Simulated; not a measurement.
# CrAu2Fe2, PBE: a self-consistent calculation at fixed positions

Program: an electronic-structure code (development build), plane waves with its own PAW datasets. The cell is a known structure type with other elements put in, at an estimated volume. It was generated, and needn't be a real material.

## Input

Lengths are in Å, energies in eV and positions fractional. Keys for the starting density, mixing and convergence are left out.

```yaml
crystal:
  lattice:
    - [0.0, 3.51863, 0.0]
    - [3.51863, 0.0, 0.0]
    - [1.759315, 1.759315, -5.782955]
  atoms:
    - { symbol: Cr, position: [0.0, 0.0, 0.0] }
    - { symbol: Au, position: [0.3542, 0.3542, 0.2916] }
    - { symbol: Au, position: [0.6458, 0.6458, 0.7084] }
    - { symbol: Fe, position: [0.75, 0.25, 0.5] }
    - { symbol: Fe, position: [0.25, 0.75, 0.5] }
kpoints:
  mp_grid: { grid: [5, 5, 3], shift: [0.5, 0.5, 0.0] }
magnetization:
  spin_polarized: false
scf:
  occupations: { method: fermi_dirac }
  lower_state_search: "off"
hamiltonian:
  pseudopotentials: { kind: paw }
  xc: pbe
basis:
  ecutwfc: 420
```

## Result

- Free energy: -38624.3590 eV per cell, -7724.8718 eV per atom (its zero depends on the PAW datasets)
- Energy extrapolated to zero smearing: -38624.1611 eV per cell
- Valence electrons: 84
- k-points at the start of the run: 24
- Spin: not polarised

Electrons near each atom are the smooth valence density's integral over a sphere (radii in Å: Cr 1.40, Au 1.40, Fe 1.40). The spheres may overlap, only waves up to 11 Å⁻¹ are summed, and the values aren't ionic charges.

| Atom | Electrons |
|---|---|
| Cr 1 | 12.81 |
| Au 2 | 18.84 |
| Au 3 | 18.84 |
| Fe 4 | 17.82 |
| Fe 5 | 17.82 |

Long-wave Fourier components of the smooth valence density, as its integral over the cell times exp(-iG·r), in electrons:

| h k l | d, Å | Re | Im |
|---|---|---|---|
| 0 0 1 | 5.783 | -25.1 | 0.00 |
| 0 1 0 | 3.366 | -5.55 | 0.00 |
| 0 1 1 | 3.366 | -5.55 | 0.00 |
| 1 0 0 | 3.366 | -5.55 | 0.00 |
| 1 0 1 | 3.366 | -5.55 | 0.00 |
| 0 0 2 | 2.892 | 12.1 | 0.00 |
| 0 1 2 | 2.599 | 27.0 | 0.00 |
| 0 1 -1 | 2.599 | 27.0 | 0.00 |
| 1 0 2 | 2.599 | 27.0 | 0.00 |
| 1 0 -1 | 2.599 | 27.0 | 0.00 |
| 1 1 1 | 2.488 | 6.92 | 0.00 |
| 1 -1 0 | 2.488 | 6.92 | 0.00 |
| 1 1 0 | 2.285 | 22.0 | 0.00 |
| 1 1 2 | 2.285 | 22.0 | 0.00 |

This state isn't known to be the ground state.
